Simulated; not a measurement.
# YCs3Cl6, PBE: a self-consistent calculation at fixed positions

Program: an electronic-structure code (development build), plane waves with its own PAW datasets. The cell is a known structure type with other elements put in, at an estimated volume. It was generated, and needn't be a real material.

## Input

Lengths are in Å, energies in eV and positions fractional. Keys for the starting density, mixing and convergence are left out.

```yaml
crystal:
  lattice:
    - [0.0, 7.680879, 0.0]
    - [7.680879, 0.0, 0.0]
    - [3.84044, 3.84044, -5.451306]
  atoms:
    - { symbol: "Y", position: [0.0, 0.0, 0.0] }
    - { symbol: Cs, position: [0.5, 0.5, 0.0] }
    - { symbol: Cl, position: [0.0, 0.29, 0.0] }
    - { symbol: Cl, position: [0.29, 0.0, 0.0] }
    - { symbol: Cl, position: [0.0, 0.71, 0.0] }
    - { symbol: Cl, position: [0.71, 0.0, 0.0] }
    - { symbol: Cl, position: [0.21, 0.21, 0.58] }
    - { symbol: Cl, position: [0.79, 0.79, 0.42] }
    - { symbol: Cs, position: [0.75, 0.25, 0.5] }
    - { symbol: Cs, position: [0.25, 0.75, 0.5] }
kpoints:
  mp_grid: { grid: [3, 3, 4], shift: [0.0, 0.0, 0.0] }
magnetization:
  spin_polarized: false
scf:
  occupations: { method: fermi_dirac }
  lower_state_search: "off"
hamiltonian:
  pseudopotentials: { kind: paw }
  xc: pbe
basis:
  ecutwfc: 420
```

## Result

- Free energy: -27352.3777 eV per cell, -2735.2378 eV per atom (its zero depends on the PAW datasets)
- Energy extrapolated to zero smearing: -27352.3777 eV per cell
- Valence electrons: 80
- k-points at the start of the run: 14
- Spin: not polarised

Electrons near each atom are the smooth valence density's integral over a sphere (radii in Å: Y 1.40, Cs 1.40, Cl 1.28). The spheres may overlap, only waves up to 11 Å⁻¹ are summed, and the values aren't ionic charges.

| Atom | Electrons |
|---|---|
| Y 1 | 10.16 |
| Cs 2 | 6.69 |
| Cl 3 | 6.45 |
| Cl 4 | 6.45 |
| Cl 5 | 6.45 |
| Cl 6 | 6.45 |
| Cl 7 | 6.39 |
| Cl 8 | 6.39 |
| Cs 9 | 6.72 |
| Cs 10 | 6.72 |

Long-wave Fourier components of the smooth valence density, as its integral over the cell times exp(-iG·r), in electrons:

| h k l | d, Å | Re | Im |
|---|---|---|---|
| 0 1 0 | 6.279 | 14.5 | 0.00 |
| 0 1 1 | 6.279 | 14.5 | 0.00 |
| 1 0 0 | 6.279 | 14.5 | 0.00 |
| 1 0 1 | 6.279 | 14.5 | 0.00 |
| 0 0 1 | 5.451 | 15.3 | 0.00 |
| 1 1 1 | 5.431 | 7.97 | 0.00 |
| 1 -1 0 | 5.431 | 7.97 | 0.00 |
| 1 1 0 | 3.848 | 7.15 | 0.00 |
| 1 -1 -1 | 3.848 | 7.15 | 0.00 |
| 1 1 2 | 3.848 | 7.15 | 0.00 |
| 1 -1 1 | 3.848 | 7.15 | 0.00 |
| 0 2 1 | 3.840 | 30.9 | 0.00 |
| 2 0 1 | 3.840 | 30.9 | 0.00 |
| 1 0 -1 | 3.285 | 2.92 | 0.00 |

This state isn't known to be the ground state.
